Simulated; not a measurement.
# Hf8, LDA: a self-consistent calculation at fixed positions

Program: an electronic-structure code (development build), plane waves with its own PAW datasets. The cell is strained, with displaced atoms. It was generated, and needn't be a real material.

## Input

Lengths are in Å, energies in eV and positions fractional. Keys for the starting density, mixing and convergence are left out.

```yaml
crystal:
  lattice:
    - [4.817117, 2.711101, -0.04492]
    - [-3.100035, 5.229291, -0.081264]
    - [1.630162, 2.586776, 5.094068]
  atoms:
    - { symbol: Hf, position: [0.042912, 0.190237, 0.257067] }
    - { symbol: Hf, position: [0.024664, 0.688351, 0.250155] }
    - { symbol: Hf, position: [0.564827, 0.943705, 0.271963] }
    - { symbol: Hf, position: [0.549779, 0.43109, 0.26051] }
    - { symbol: Hf, position: [0.463817, 0.56991, 0.747968] }
    - { symbol: Hf, position: [0.477784, 0.075689, 0.753291] }
    - { symbol: Hf, position: [0.944921, 0.30559, 0.744476] }
    - { symbol: Hf, position: [0.966659, 0.79394, 0.75079] }
kpoints:
  mp_grid: { grid: [4, 3, 4], shift: [0.0, 0.0, 0.5] }
magnetization:
  spin_polarized: false
scf:
  occupations: { method: fermi_dirac, width: 0.015 }
  lower_state_search: "off"
hamiltonian:
  pseudopotentials: { kind: paw }
  xc: lda
basis:
  ecutwfc: 420
```

## Result

- Free energy: -123814.1906 eV per cell, -15476.7738 eV per atom (its zero depends on the PAW datasets)
- Energy extrapolated to zero smearing: -123814.1875 eV per cell
- Valence electrons: 208
- k-points at the start of the run: 24
- Spin: not polarised

Electrons near each atom are the smooth valence density's integral over a sphere (radii in Å: Hf 1.40). The spheres may overlap, only waves up to 11 Å⁻¹ are summed, and the values aren't ionic charges.

| Atom | Electrons |
|---|---|
| Hf 1 | 24.13 |
| Hf 2 | 24.13 |
| Hf 3 | 24.13 |
| Hf 4 | 24.11 |
| Hf 5 | 24.13 |
| Hf 6 | 24.13 |
| Hf 7 | 24.13 |
| Hf 8 | 24.08 |

Long-wave Fourier components of the smooth valence density, as its integral over the cell times exp(-iG·r), in electrons:

| h k l | d, Å | Re | Im |
|---|---|---|---|
| 0 1 0 | 5.868 | -1.53 | -2.03 |
| 0 0 1 | 5.135 | -6.06 | 0.26 |
| 1 0 0 | 4.900 | 0.80 | 10.3 |
| 1 0 1 | 4.833 | 4.54 | -4.64 |
| 0 1 1 | 4.487 | -2.38 | -1.17 |
| 1 -1 0 | 4.050 | -2.25 | -2.49 |
| 1 1 1 | 3.944 | 1.45 | 6.04 |
| 1 -1 1 | 3.548 | 0.90 | -8.50 |
| 1 1 0 | 3.527 | -0.65 | 5.17 |
| 0 1 -1 | 3.445 | 0.51 | 2.71 |
| 0 2 0 | 2.934 | -7.48 | -6.68 |
| 1 0 -1 | 2.932 | 0.21 | 1.19 |
| 1 -1 -1 | 2.906 | 0.00 | 2.88 |
| 0 2 1 | 2.893 | 5.94 | -8.19 |

This state isn't known to be the ground state.
